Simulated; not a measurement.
# Lu2Tl4, r2SCAN: a self-consistent calculation at fixed positions

Program: an electronic-structure code (development build), plane waves with its own PAW datasets. The cell is a known structure type with other elements put in, at an estimated volume. It was generated, and needn't be a real material.

## Input

Lengths are in Å, energies in eV and positions fractional. Keys for the starting density, mixing and convergence are left out.

```yaml
crystal:
  lattice:
    - [0.0, 4.29747, 4.29747]
    - [4.29747, 0.0, 4.29747]
    - [4.29747, 4.29747, 0.0]
  atoms:
    - { symbol: Lu, position: [0.0, 0.0, 0.0] }
    - { symbol: Lu, position: [0.25, 0.25, 0.25] }
    - { symbol: Tl, position: [0.625, 0.625, 0.625] }
    - { symbol: Tl, position: [0.125, 0.625, 0.625] }
    - { symbol: Tl, position: [0.625, 0.625, 0.125] }
    - { symbol: Tl, position: [0.625, 0.125, 0.625] }
kpoints:
  mp_grid: { grid: [4, 4, 4], shift: [0.0, 0.0, 0.0] }
magnetization:
  spin_polarized: false
scf:
  occupations: { method: fermi_dirac }
  lower_state_search: "off"
hamiltonian:
  pseudopotentials: { kind: paw }
  xc: r2scan
basis:
  ecutwfc: 500
```

## Result

- Free energy: -75321.7216 eV per cell, -12553.6203 eV per atom (its zero depends on the PAW datasets)
- Energy extrapolated to zero smearing: -75321.6741 eV per cell
- Valence electrons: 102
- k-points at the start of the run: 8
- Spin: not polarised

Electrons near each atom are the smooth valence density's integral over a sphere (radii in Å: Lu 1.40, Tl 1.40). The spheres may overlap, only waves up to 11 Å⁻¹ are summed, and the values aren't ionic charges.

| Atom | Electrons |
|---|---|
| Lu 1 | 22.66 |
| Lu 2 | 22.66 |
| Tl 3 | 11.42 |
| Tl 4 | 11.42 |
| Tl 5 | 11.42 |
| Tl 6 | 11.42 |

Long-wave Fourier components of the smooth valence density, as its integral over the cell times exp(-iG·r), in electrons:

| h k l | d, Å | Re | Im |
|---|---|---|---|
| 0 0 1 | 4.962 | 6.88 | -6.88 |
| 0 1 0 | 4.962 | 6.88 | -6.88 |
| 1 0 0 | 4.962 | 6.88 | -6.88 |
| 1 1 1 | 4.962 | 6.88 | 6.88 |
| 0 1 -1 | 3.039 | 34.3 | 0.00 |
| 1 0 -1 | 3.039 | 34.3 | 0.00 |
| 1 1 2 | 3.039 | 34.3 | 0.00 |
| 1 2 1 | 3.039 | 34.3 | 0.00 |
| 1 -1 0 | 3.039 | 34.3 | 0.00 |
| 2 1 1 | 3.039 | 34.3 | 0.00 |
| 1 1 -1 | 2.591 | 23.8 | -23.8 |
| 1 2 0 | 2.591 | 23.8 | 23.8 |
| 1 2 2 | 2.591 | 23.8 | -23.8 |
| 2 1 0 | 2.591 | 23.8 | 23.8 |

This state isn't known to be the ground state.
